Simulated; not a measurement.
# Ru4Li2N12Ag6, a composed functional: a self-consistent calculation at fixed positions

Program: an electronic-structure code (development build), plane waves with its own PAW datasets. The cell is a slab in vacuum. It was generated, and needn't be a real material.

## Input

Lengths are in Å, energies in eV and positions fractional. Keys for the starting density, mixing and convergence are left out.

```yaml
crystal:
  lattice:
    - [6.705556, 0.0, 0.0]
    - [-0.59132, 5.352674, 0.0]
    - [0.0, 0.0, 20.492195]
  atoms:
    - { symbol: Ru, position: [0.975379, 0.364351, 0.02389] }
    - { symbol: Ru, position: [0.815137, 0.853479, 0.235402] }
    - { symbol: Ru, position: [0.922539, 0.870808, 0.097166] }
    - { symbol: Ru, position: [0.753323, 0.335459, 0.310755] }
    - { symbol: Li, position: [0.880446, 0.377636, 0.171104] }
    - { symbol: Li, position: [0.6969, 0.838299, 0.383401] }
    - { symbol: "N", position: [0.132239, 0.077159, 0.030014] }
    - { symbol: "N", position: [0.962377, 0.570195, 0.247985] }
    - { symbol: "N", position: [0.782206, 0.194561, 0.087841] }
    - { symbol: "N", position: [0.618278, 0.664146, 0.29643] }
    - { symbol: "N", position: [0.084521, 0.608933, 0.108695] }
    - { symbol: "N", position: [0.90564, 0.04724, 0.319894] }
    - { symbol: "N", position: [0.712253, 0.685981, 0.149977] }
    - { symbol: "N", position: [0.544451, 0.154034, 0.368857] }
    - { symbol: "N", position: [0.819566, 0.661207, 0.011749] }
    - { symbol: "N", position: [0.65795, 0.159389, 0.225502] }
    - { symbol: "N", position: [0.02638, 0.044931, 0.182651] }
    - { symbol: "N", position: [0.848977, 0.529657, 0.399477] }
    - { symbol: Ag, position: [0.389693, 0.63245, 0.128338] }
    - { symbol: Ag, position: [0.23265, 0.093882, 0.343972] }
    - { symbol: Ag, position: [0.332123, 0.100584, 0.204375] }
    - { symbol: Ag, position: [0.176195, 0.567662, 0.424711] }
    - { symbol: Ag, position: [0.460425, 0.134964, 0.05656] }
    - { symbol: Ag, position: [0.285437, 0.600697, 0.273014] }
kpoints:
  mp_grid: { grid: [3, 4, 1], shift: [0.5, 0.0, 0.0] }
magnetization:
  spin_polarized: false
scf:
  occupations: { method: fermi_dirac }
  lower_state_search: "off"
hamiltonian:
  pseudopotentials: { kind: paw }
  xc: { exchange: { slater: 0.15, b88: 0.85 }, correlation: vwn5 }
basis:
  ecutwfc: 420
```

## Result

- Free energy: -74515.9837 eV per cell, -3104.8327 eV per atom (its zero depends on the PAW datasets)
- Energy extrapolated to zero smearing: -74515.6893 eV per cell
- Valence electrons: 244
- k-points at the start of the run: 7
- Spin: not polarised

Electrons near each atom are the smooth valence density's integral over a sphere (radii in Å: Ru 1.40, Li 1.40, N 1.02, Ag 1.40). The spheres may overlap, only waves up to 11 Å⁻¹ are summed, and the values aren't ionic charges.

| Atom | Electrons |
|---|---|
| Ru 1 | 15.20 |
| Ru 2 | 15.76 |
| Ru 3 | 15.63 |
| Ru 4 | 15.41 |
| Li 5 | 3.62 |
| Li 6 | 3.10 |
| N 7 | 4.66 |
| N 8 | 4.79 |
| N 9 | 4.73 |
| N 10 | 4.73 |
| N 11 | 4.78 |
| N 12 | 4.77 |
| N 13 | 4.78 |
| N 14 | 4.58 |
| N 15 | 4.53 |
| N 16 | 4.73 |
| N 17 | 4.80 |
| N 18 | 4.46 |
| Ag 19 | 18.07 |
| Ag 20 | 18.01 |
| Ag 21 | 18.08 |
| Ag 22 | 17.86 |
| Ag 23 | 17.91 |
| Ag 24 | 17.98 |

Long-wave Fourier components of the smooth valence density, as its integral over the cell times exp(-iG·r), in electrons:

| h k l | d, Å | Re | Im |
|---|---|---|---|
| 0 0 1 | 20.492 | 42.1 | -169 |
| 0 0 2 | 10.246 | -31.2 | -19.2 |
| 0 0 3 | 6.831 | 29.1 | -29.2 |
| 1 0 0 | 6.665 | 14.9 | -17.0 |
| 1 0 1 | 6.338 | -10.3 | 10.6 |
| 1 0 -1 | 6.338 | 12.7 | 13.6 |
| 1 0 2 | 5.587 | 22.4 | 5.98 |
| 1 0 -2 | 5.587 | 8.52 | -9.61 |
| 0 1 0 | 5.353 | 0.32 | -2.38 |
| 0 1 1 | 5.179 | 20.2 | -9.87 |
| 0 1 -1 | 5.179 | 11.9 | 1.50 |
| 0 0 4 | 5.123 | -2.43 | -32.6 |
| 1 0 3 | 4.770 | -1.45 | -0.14 |
| 1 0 -3 | 4.770 | 22.9 | 16.2 |

This state isn't known to be the ground state.
